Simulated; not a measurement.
# Bi2YIO4, a composed functional: a self-consistent calculation at fixed positions

Program: an electronic-structure code (development build), plane waves with its own PAW datasets. The cell matches entry 1526549 of the Crystallography Open Database, at 1.008 times its volume per atom.

## Input

Lengths are in Å, energies in eV and positions fractional. Keys for the starting density, mixing and convergence are left out.

```yaml
crystal:
  lattice:
    - [3.90834, 0.0, 0.0]
    - [0.0, 3.90834, 0.0]
    - [0.0, 0.0, 9.578076]
  atoms:
    - { symbol: Bi, position: [0.5, 0.5, 0.7414] }
    - { symbol: Bi, position: [0.5, 0.5, 0.2586] }
    - { symbol: "Y", position: [0.0, 0.0, 0.0] }
    - { symbol: I, position: [0.0, 0.0, 0.5] }
    - { symbol: O, position: [0.5, 0.0, 0.858] }
    - { symbol: O, position: [0.0, 0.5, 0.858] }
    - { symbol: O, position: [0.5, 0.0, 0.142] }
    - { symbol: O, position: [0.0, 0.5, 0.142] }
kpoints:
  mp_grid: { grid: [3, 3, 1], shift: [0, 0, 0] }
magnetization:
  spin_polarized: false
scf:
  occupations: { method: cold, width: 0.0236 }
hamiltonian:
  pseudopotentials: { kind: paw }
  xc: { preset: r2scan0, exx: 0.145 }
basis:
  ecutwfc: 500
```

## Result

The hybrid ran on the mesh above. Its free energy and density were then corrected to a 5×5×2 mesh, by adding the change that an r2SCAN run showed between the two meshes.

- Free energy: -38486.3019 eV per cell, -4810.7877 eV per atom (its zero depends on the PAW datasets)
- Valence electrons: 82
- k-points at the start of the run: 3
- Spin: not polarised

Electrons near each atom are the smooth valence density's integral over a sphere (radii in Å: Bi 1.40, Y 1.40, I 1.40, O 0.95). The spheres may overlap, only waves up to 11 Å⁻¹ are summed, and the values aren't ionic charges.

| Atom | Electrons |
|---|---|
| Bi 1 | 12.66 |
| Bi 2 | 12.66 |
| Y 3 | 8.84 |
| I 4 | 15.15 |
| O 5 | 5.74 |
| O 6 | 5.74 |
| O 7 | 5.74 |
| O 8 | 5.74 |

Long-wave Fourier components of the smooth valence density, as the integral over the cell of the density times exp(-iG·r), in electrons:

| h k l | d, Å | Re | Im |
|---|---|---|---|
| 0 0 1 | 9.578 | 7.20 | 0.00 |
| 0 0 2 | 4.789 | -5.35 | 0.00 |
| 0 1 0 | 3.908 | -0.51 | 0.00 |
| 1 0 0 | 3.908 | -0.51 | 0.00 |
| 0 1 1 | 3.619 | -4.24 | 0.00 |
| 0 1 -1 | 3.619 | -4.24 | 0.00 |
| 1 0 1 | 3.619 | -4.24 | 0.00 |
| 1 0 -1 | 3.619 | -4.24 | 0.00 |
| 0 0 3 | 3.193 | -19.2 | 0.00 |
| 0 1 2 | 3.028 | 31.3 | 0.00 |
| 0 1 -2 | 3.028 | 31.3 | 0.00 |
| 1 0 2 | 3.028 | 31.3 | 0.00 |
| 1 0 -2 | 3.028 | 31.3 | 0.00 |
| 1 1 0 | 2.764 | 11.2 | 0.00 |

This state isn't known to be the ground state.
